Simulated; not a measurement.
# Pb2Pd6, PBE: a self-consistent calculation at fixed positions

Program: an electronic-structure code (development build), plane waves with its own PAW datasets. The cell is strained, with displaced atoms. It was generated, and needn't be a real material.

## Input

Lengths are in Å, energies in eV and positions fractional. Keys for the starting density, mixing and convergence are left out.

```yaml
crystal:
  lattice:
    - [3.963541, 0.00493, -3.970101]
    - [0.006291, 3.980456, 0.001361]
    - [3.959902, 0.007652, 3.966461]
  atoms:
    - { symbol: Pb, position: [0.911565, 0.02379, 0.989862] }
    - { symbol: Pb, position: [0.453507, 0.983783, 0.506198] }
    - { symbol: Pd, position: [0.288665, 0.556419, 0.733417] }
    - { symbol: Pd, position: [0.77742, 0.441276, 0.236644] }
    - { symbol: Pd, position: [0.985064, 0.023657, 0.503379] }
    - { symbol: Pd, position: [0.474621, 0.125247, 0.966036] }
    - { symbol: Pd, position: [0.281199, 0.451985, 0.18521] }
    - { symbol: Pd, position: [0.755548, 0.578348, 0.779592] }
kpoints:
  mp_grid: { grid: [3, 5, 3], shift: [0.5, 0.0, 0.5] }
magnetization:
  spin_polarized: false
scf:
  occupations: { method: cold, width: 0.0915 }
  lower_state_search: "off"
hamiltonian:
  pseudopotentials: { kind: paw }
  xc: pbe
basis:
  ecutwfc: 420
```

## Result

- Free energy: -65644.3799 eV per cell, -8205.5475 eV per atom (its zero depends on the PAW datasets)
- Energy extrapolated to zero smearing: -65644.3806 eV per cell
- Valence electrons: 136
- k-points at the start of the run: 23
- Spin: not polarised

Electrons near each atom are the smooth valence density's integral over a sphere (radii in Å: Pb 1.40, Pd 1.40). The spheres may overlap, only waves up to 11 Å⁻¹ are summed, and the values aren't ionic charges.

| Atom | Electrons |
|---|---|
| Pb 1 | 12.70 |
| Pb 2 | 12.43 |
| Pd 3 | 17.79 |
| Pd 4 | 17.75 |
| Pd 5 | 17.47 |
| Pd 6 | 18.20 |
| Pd 7 | 17.83 |
| Pd 8 | 17.80 |

Long-wave Fourier components of the smooth valence density, as the integral over the cell of the density times exp(-iG·r), in electrons:

| h k l | d, Å | Re | Im |
|---|---|---|---|
| 1 0 0 | 5.610 | -4.67 | 2.23 |
| 0 0 1 | 5.605 | 8.44 | 5.82 |
| 0 1 0 | 3.980 | -9.23 | -10.1 |
| 1 0 -1 | 3.968 | -11.7 | 9.25 |
| 1 0 1 | 3.962 | -9.50 | -1.17 |
| 0 1 1 | 3.249 | -26.2 | -6.89 |
| 1 1 0 | 3.249 | 4.18 | 6.37 |
| 1 -1 0 | 3.244 | 6.58 | -1.88 |
| 0 1 -1 | 3.241 | 5.76 | -12.9 |
| 1 1 1 | 2.812 | -10.8 | 11.1 |
| 1 -1 -1 | 2.811 | -2.20 | -8.92 |
| 1 1 -1 | 2.809 | -7.05 | 14.9 |
| 2 0 0 | 2.805 | -11.1 | 29.5 |
| 1 -1 1 | 2.804 | -2.39 | -2.18 |

This state isn't known to be the ground state.
